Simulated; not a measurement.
# Sb10In4, PBE: a self-consistent calculation at fixed positions

Program: an electronic-structure code (development build), plane waves with its own PAW datasets. The cell is a known structure type with other elements put in, then strained and with its atoms displaced. It was generated, and needn't be a real material.

## Input

Lengths are in Å, energies in eV and positions fractional. Keys for the starting density, mixing and convergence are left out.

```yaml
crystal:
  lattice:
    - [3.201124, 5.608232, 0.003799]
    - [3.266765, -5.646302, 0.01227]
    - [-0.027737, 0.008481, -11.121448]
  atoms:
    - { symbol: Sb, position: [0.630906, 0.794953, 0.006832] }
    - { symbol: Sb, position: [0.340713, 0.190544, 0.024291] }
    - { symbol: Sb, position: [0.784611, 0.647882, 0.475681] }
    - { symbol: Sb, position: [0.203203, 0.345473, 0.513343] }
    - { symbol: Sb, position: [0.495544, 0.499462, 0.746134] }
    - { symbol: Sb, position: [0.503781, 0.496608, 0.241444] }
    - { symbol: Sb, position: [0.489542, 0.97939, 0.679165] }
    - { symbol: Sb, position: [0.016007, 0.50496, 0.836338] }
    - { symbol: Sb, position: [0.461403, 0.947164, 0.323278] }
    - { symbol: Sb, position: [0.033057, 0.521886, 0.189583] }
    - { symbol: In, position: [0.253493, 0.775783, 0.985304] }
    - { symbol: In, position: [0.772761, 0.255218, 0.009923] }
    - { symbol: In, position: [0.739971, 0.239748, 0.515492] }
    - { symbol: In, position: [0.261188, 0.779771, 0.495357] }
kpoints:
  mp_grid: { grid: [3, 3, 2], shift: [0.5, 0.5, 0.0] }
magnetization:
  spin_polarized: false
scf:
  occupations: { method: fermi_dirac }
  lower_state_search: "off"
hamiltonian:
  pseudopotentials: { kind: paw }
  xc: pbe
basis:
  ecutwfc: 420
```

## Result

- Free energy: -87223.5516 eV per cell, -6230.2537 eV per atom (its zero depends on the PAW datasets)
- Energy extrapolated to zero smearing: -87223.3967 eV per cell
- Valence electrons: 202
- k-points at the start of the run: 10
- Spin: not polarised

Electrons near each atom are the smooth valence density's integral over a sphere (radii in Å: Sb 1.40, In 1.40). The spheres may overlap, only waves up to 11 Å⁻¹ are summed, and the values aren't ionic charges.

| Atom | Electrons |
|---|---|
| Sb 1 | 13.28 |
| Sb 2 | 13.24 |
| Sb 3 | 13.15 |
| Sb 4 | 13.13 |
| Sb 5 | 12.86 |
| Sb 6 | 12.94 |
| Sb 7 | 13.32 |
| Sb 8 | 13.37 |
| Sb 9 | 13.35 |
| Sb 10 | 13.15 |
| In 11 | 12.18 |
| In 12 | 11.88 |
| In 13 | 11.84 |
| In 14 | 12.13 |

Long-wave Fourier components of the smooth valence density, as its integral over the cell times exp(-iG·r), in electrons:

| h k l | d, Å | Re | Im |
|---|---|---|---|
| 0 0 1 | 11.121 | 0.62 | -3.46 |
| 0 1 0 | 5.636 | -28.1 | 7.29 |
| 1 -1 0 | 5.627 | -38.4 | 2.76 |
| 1 0 0 | 5.579 | -34.0 | -8.97 |
| 0 0 2 | 5.561 | 36.1 | -3.23 |
| 0 1 -1 | 5.038 | -4.81 | -2.04 |
| 1 -1 1 | 5.024 | -5.33 | -1.02 |
| 1 -1 -1 | 5.018 | 1.72 | 3.28 |
| 0 1 1 | 5.017 | 3.02 | 0.41 |
| 1 0 -1 | 4.994 | 3.21 | -1.27 |
| 1 0 1 | 4.980 | 1.92 | -1.22 |
| 0 1 -2 | 3.968 | 31.6 | -1.09 |
| 1 -1 2 | 3.958 | -4.59 | -6.25 |
| 1 -1 -2 | 3.952 | -8.65 | 2.99 |

This state isn't known to be the ground state.
